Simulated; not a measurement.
# O7Mg2C, RPBE: a self-consistent calculation at fixed positions

Program: an electronic-structure code (development build), plane waves with its own PAW datasets. The cell is a crystal's, with a point defect. It was generated, and needn't be a real material.

## Input

Lengths are in Å, energies in eV and positions fractional. Keys for the starting density, mixing and convergence are left out.

```yaml
crystal:
  lattice:
    - [2.951498, 3.73696, -0.001981]
    - [3.049111, -3.813471, 0.081988]
    - [0.960517, 0.031428, -4.120441]
  atoms:
    - { symbol: O, position: [0.006985, 0.012047, 0.078242] }
    - { symbol: O, position: [0.394713, 0.111056, 0.296475] }
    - { symbol: O, position: [0.909675, 0.549163, 0.744535] }
    - { symbol: O, position: [0.606022, 0.942849, 0.722637] }
    - { symbol: O, position: [0.067378, 0.39586, 0.282494] }
    - { symbol: Mg, position: [0.324485, 0.666788, 0.464757] }
    - { symbol: Mg, position: [0.712061, 0.324074, 0.511029] }
    - { symbol: C, position: [0.824327, 0.796947, 0.924726] }
    - { symbol: O, position: [0.400503, 0.393562, 0.788631] }
    - { symbol: O, position: [0.59686, 0.650935, 0.209669] }
kpoints:
  mp_grid: { grid: [4, 4, 4], shift: [0.0, 0.5, 0.0] }
magnetization:
  spin_polarized: false
scf:
  occupations: { method: fermi_dirac }
  lower_state_search: "off"
hamiltonian:
  pseudopotentials: { kind: paw }
  xc: rpbe
basis:
  ecutwfc: 420
```

## Result

- Free energy: -8072.0700 eV per cell, -807.2070 eV per atom (its zero depends on the PAW datasets)
- Energy extrapolated to zero smearing: -8071.9046 eV per cell
- Valence electrons: 66
- k-points at the start of the run: 32
- Spin: not polarised

Electrons near each atom are the smooth valence density's integral over a sphere (radii in Å: O 0.95, Mg 1.40, C 1.06). The spheres may overlap, only waves up to 11 Å⁻¹ are summed, and the values aren't ionic charges.

| Atom | Electrons |
|---|---|
| O 1 | 5.48 |
| O 2 | 5.32 |
| O 3 | 5.66 |
| O 4 | 5.57 |
| O 5 | 5.49 |
| Mg 6 | 11.21 |
| Mg 7 | 11.29 |
| C 8 | 4.19 |
| O 9 | 5.40 |
| O 10 | 5.84 |

Long-wave Fourier components of the smooth valence density, as its integral over the cell times exp(-iG·r), in electrons:

| h k l | d, Å | Re | Im |
|---|---|---|---|
| 0 1 0 | 4.697 | -9.39 | -0.02 |
| 1 0 0 | 4.563 | -6.89 | 3.64 |
| 0 0 1 | 4.132 | -10.1 | -2.10 |
| 1 -1 0 | 3.774 | -2.46 | 2.69 |
| 1 0 1 | 3.380 | 1.09 | 0.08 |
| 0 1 1 | 3.380 | 7.83 | 1.26 |
| 1 1 0 | 2.930 | 1.26 | -1.20 |
| 0 1 -1 | 2.884 | 9.66 | 4.76 |
| 1 0 -1 | 2.821 | 14.9 | 2.37 |
| 1 -1 1 | 2.817 | 20.1 | -3.71 |
| 1 -1 -1 | 2.757 | 14.2 | 1.41 |
| 1 1 1 | 2.676 | -17.0 | -0.89 |
| 0 2 0 | 2.349 | 2.37 | 0.18 |
| 1 -2 0 | 2.337 | 14.0 | -4.23 |

This state isn't known to be the ground state.
